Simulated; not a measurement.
# As, r2SCAN: a self-consistent calculation at fixed positions

Program: an electronic-structure code (development build), plane waves with its own PAW datasets. The system is an isolated atom, molecule or cluster in a periodic box.

## Input

Lengths are in Å, energies in eV and positions fractional. Keys for the starting density, mixing and convergence are left out.

```yaml
crystal:
  lattice:
    - [9.029888, 0.0, 0.0]
    - [0.0, 9.407725, 0.0]
    - [0.0, 0.0, 10.217349]
  atoms:
    - { symbol: As, position: [0.883591, 0.912711, 0.350327] }
kpoints:
  mp_grid: { grid: [1, 1, 1], shift: [0.0, 0.0, 0.0] }
magnetization:
  spin_polarized: false
scf:
  occupations: { method: methfessel_paxton, width: 0.0155 }
  lower_state_search: "off"
hamiltonian:
  pseudopotentials: { kind: paw }
  xc: r2scan
basis:
  ecutwfc: 500
```

## Result

- Free energy: -4859.4354 eV per cell, -4859.4354 eV per atom (its zero depends on the PAW datasets)
- Energy extrapolated to zero smearing: -4859.4321 eV per cell
- Valence electrons: 15
- k-points at the start of the run: 1
- Spin: not polarised

Electrons near each atom are the smooth valence density's integral over a sphere (radii in Å: As 1.40). The spheres may overlap, only waves up to 11 Å⁻¹ are summed, and the values aren't ionic charges.

| Atom | Electrons |
|---|---|
| As 1 | 13.44 |

Long-wave Fourier components of the smooth valence density, as its integral over the cell times exp(-iG·r), in electrons:

| h k l | d, Å | Re | Im |
|---|---|---|---|
| 0 0 1 | 10.217 | -8.45 | -11.6 |
| 0 1 0 | 9.408 | 12.1 | 7.42 |
| 1 0 0 | 9.030 | 10.5 | 9.46 |
| 0 1 1 | 6.921 | -1.12 | -13.6 |
| 0 1 -1 | 6.921 | -12.6 | 5.21 |
| 1 0 1 | 6.766 | 1.37 | -13.5 |
| 1 0 -1 | 6.766 | -13.3 | 2.82 |
| 1 1 0 | 6.515 | 3.87 | 12.9 |
| 1 -1 0 | 6.515 | 13.3 | 2.45 |
| 1 1 1 | 5.493 | 7.84 | -10.3 |
| 1 1 -1 | 5.493 | -12.2 | -4.31 |
| 1 -1 1 | 5.493 | -5.61 | -11.7 |
| 1 -1 -1 | 5.493 | -9.42 | 8.90 |
| 0 0 2 | 5.109 | -3.87 | 12.1 |

This state isn't known to be the ground state.
